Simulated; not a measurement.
# Cd2Er, PBE: a self-consistent calculation at fixed positions

Program: an electronic-structure code (development build), plane waves with its own PAW datasets. The cell is a known structure type with other elements put in, at an estimated volume. It was generated, and needn't be a real material.

## Input

Lengths are in Å, energies in eV and positions fractional. Keys for the starting density, mixing and convergence are left out.

```yaml
crystal:
  lattice:
    - [2.334083, 4.042749, 0.0]
    - [-2.334083, 4.042749, 0.0]
    - [0.0, 0.0, 3.354453]
  atoms:
    - { symbol: Cd, position: [0.3333, 0.3334, 0.5] }
    - { symbol: Cd, position: [0.6666, 0.6667, 0.5] }
    - { symbol: Er, position: [0.0, 0.0, 0.0] }
kpoints:
  mp_grid: { grid: [5, 5, 5], shift: [0.0, 0.0, 0.5] }
magnetization:
  spin_polarized: false
scf:
  occupations: { method: fermi_dirac }
  lower_state_search: "off"
hamiltonian:
  pseudopotentials: { kind: paw }
  xc: pbe
basis:
  ecutwfc: 420
```

## Result

- Free energy: -28595.5612 eV per cell, -9531.8537 eV per atom (its zero depends on the PAW datasets)
- Energy extrapolated to zero smearing: -28595.2872 eV per cell
- Valence electrons: 62
- k-points at the start of the run: 27
- Spin: not polarised

Electrons near each atom are the smooth valence density's integral over a sphere (radii in Å: Cd 1.40, Er 1.40). The spheres may overlap, only waves up to 11 Å⁻¹ are summed, and the values aren't ionic charges.

| Atom | Electrons |
|---|---|
| Cd 1 | 19.01 |
| Cd 2 | 19.01 |
| Er 3 | 20.08 |

Long-wave Fourier components of the smooth valence density, as the integral over the cell of the density times exp(-iG·r), in electrons:

| h k l | d, Å | Re | Im |
|---|---|---|---|
| 0 1 0 | 4.043 | 1.21 | 0.01 |
| 1 0 0 | 4.043 | 1.21 | -0.01 |
| 1 1 0 | 4.043 | 1.22 | 0.00 |
| 0 0 1 | 3.354 | -13.3 | 0.00 |
| 0 1 1 | 2.582 | 25.1 | 0.00 |
| 0 1 -1 | 2.582 | 25.1 | 0.00 |
| 1 0 1 | 2.582 | 25.1 | 0.00 |
| 1 0 -1 | 2.582 | 25.1 | 0.00 |
| 1 1 1 | 2.582 | 25.1 | 0.00 |
| 1 1 -1 | 2.582 | 25.1 | 0.00 |
| 1 -1 0 | 2.334 | 33.8 | 0.01 |
| 1 2 0 | 2.334 | 33.8 | -0.01 |
| 2 1 0 | 2.334 | 33.8 | 0.01 |
| 0 2 0 | 2.021 | 1.15 | 0.01 |

This state isn't known to be the ground state. Spin polarisation was switched off, and a magnetic state may lie much lower.
